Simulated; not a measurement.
# B2Ru3La, r2SCAN: a self-consistent calculation at fixed positions

Program: an electronic-structure code (development build), plane waves with its own PAW datasets. The cell is disordered. It was generated, and needn't be a real material.

## Input

Lengths are in Å, energies in eV and positions fractional. Keys for the starting density, mixing and convergence are left out.

```yaml
crystal:
  lattice:
    - [5.104248, -0.410383, 0.029775]
    - [-0.903254, 4.701871, -0.92844]
    - [0.4798, -0.235926, 3.841545]
  atoms:
    - { symbol: B, position: [0.140732, 0.65549, 0.393047] }
    - { symbol: B, position: [0.472231, 0.302919, 0.063958] }
    - { symbol: Ru, position: [0.293263, 0.819541, 0.922725] }
    - { symbol: Ru, position: [0.71297, 0.486515, 0.642626] }
    - { symbol: Ru, position: [0.672845, 0.814749, 0.263297] }
    - { symbol: La, position: [0.147099, 0.20446, 0.585941] }
kpoints:
  mp_grid: { grid: [4, 4, 5], shift: [0.0, 0.0, 0.5] }
magnetization:
  spin_polarized: false
scf:
  occupations: { method: methfessel_paxton, width: 0.0804 }
  lower_state_search: "off"
hamiltonian:
  pseudopotentials: { kind: paw }
  xc: r2scan
basis:
  ecutwfc: 500
```

## Result

- Free energy: -24246.1387 eV per cell, -4041.0231 eV per atom (its zero depends on the PAW datasets)
- Energy extrapolated to zero smearing: -24246.1389 eV per cell
- Valence electrons: 65
- k-points at the start of the run: 42
- Spin: not polarised

Electrons near each atom are the smooth valence density's integral over a sphere (radii in Å: B 1.15, Ru 1.40, La 1.40). The spheres may overlap, only waves up to 11 Å⁻¹ are summed, and the values aren't ionic charges.

| Atom | Electrons |
|---|---|
| B 1 | 2.85 |
| B 2 | 2.77 |
| Ru 3 | 15.49 |
| Ru 4 | 15.35 |
| Ru 5 | 15.17 |
| La 6 | 8.67 |

Long-wave Fourier components of the smooth valence density, as the integral over the cell of the density times exp(-iG·r), in electrons:

| h k l | d, Å | Re | Im |
|---|---|---|---|
| 1 0 0 | 4.929 | -9.01 | 3.69 |
| 0 1 0 | 4.561 | -2.17 | 15.2 |
| 1 -1 0 | 3.833 | 1.99 | -4.24 |
| 0 0 1 | 3.726 | -2.54 | 3.93 |
| 0 1 -1 | 3.312 | 0.79 | 18.5 |
| 1 -1 1 | 3.103 | 3.06 | -5.28 |
| 1 0 1 | 3.074 | 1.89 | -8.82 |
| 1 1 0 | 3.010 | -1.10 | -16.9 |
| 1 0 -1 | 2.880 | -10.4 | -13.7 |
| 0 1 1 | 2.591 | 13.8 | 0.26 |
| 1 1 -1 | 2.493 | -3.91 | -9.34 |
| 2 0 0 | 2.465 | -18.1 | -9.06 |
| 2 -1 0 | 2.422 | 1.25 | 11.9 |
| 1 -1 -1 | 2.381 | -19.9 | 7.35 |

This state isn't known to be the ground state.
